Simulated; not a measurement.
# H2, a composed functional: a self-consistent calculation at fixed positions

Program: an electronic-structure code (development build), plane waves with its own PAW datasets. The cell is a crystal's, with a point defect. It was generated, and needn't be a real material.

## Input

Lengths are in Å, energies in eV and positions fractional. Keys for the starting density, mixing and convergence are left out.

```yaml
crystal:
  lattice:
    - [0.003439, 2.821791, 2.820015]
    - [2.818011, -0.00022, 2.823674]
    - [2.817198, 2.824636, 0.000593]
  atoms:
    - { symbol: H, position: [0.278783, 0.202414, 0.298973] }
    - { symbol: H, position: [0.71539, 0.748891, 0.744785] }
kpoints:
  mp_grid: { grid: [6, 6, 6], shift: [0.0, 0.0, 0.0] }
magnetization:
  spin_polarized: false
scf:
  occupations: { method: fermi_dirac, width: 0.0207 }
  lower_state_search: "off"
hamiltonian:
  pseudopotentials: { kind: paw }
  xc:
    exchange: { pbe: { weight: 1.0, kappa: 0.633, mu: 0.1301 } }
    correlation: { pbe: { weight: 1.0, beta: 0.0623 } }
basis:
  ecutwfc: 420
```

## Result

- Free energy: -25.9700 eV per cell, -12.9850 eV per atom (its zero depends on the PAW datasets)
- Energy extrapolated to zero smearing: -25.9699 eV per cell
- Valence electrons: 2
- k-points at the start of the run: 112
- Spin: not polarised

Electrons near each atom are the smooth valence density's integral over a sphere (radii in Å: H 0.66). The spheres may overlap, only waves up to 11 Å⁻¹ are summed, and the values aren't ionic charges.

| Atom | Electrons |
|---|---|
| H 1 | 0.37 |
| H 2 | 0.37 |

Long-wave Fourier components of the smooth valence density, as its integral over the cell times exp(-iG·r), in electrons:

| h k l | d, Å | Re | Im |
|---|---|---|---|
| 0 1 0 | 3.258 | 0.20 | 0.03 |
| 1 1 1 | 3.258 | 0.30 | 0.01 |
| 0 0 1 | 3.257 | -0.23 | 0.03 |
| 1 0 0 | 3.253 | -0.27 | 0.00 |
| 1 0 1 | 2.823 | -0.81 | 0.10 |
| 1 1 0 | 2.821 | -0.90 | -0.16 |
| 0 1 1 | 2.816 | -0.92 | -0.01 |
| 0 1 -1 | 1.997 | 0.47 | 0.14 |
| 1 1 2 | 1.995 | 0.48 | -0.05 |
| 2 1 1 | 1.995 | 0.47 | 0.02 |
| 1 2 1 | 1.995 | 0.53 | 0.10 |
| 1 -1 0 | 1.993 | 0.48 | -0.07 |
| 1 0 -1 | 1.992 | 0.53 | 0.08 |
| 1 0 2 | 1.703 | 0.20 | -0.05 |

This state isn't known to be the ground state.
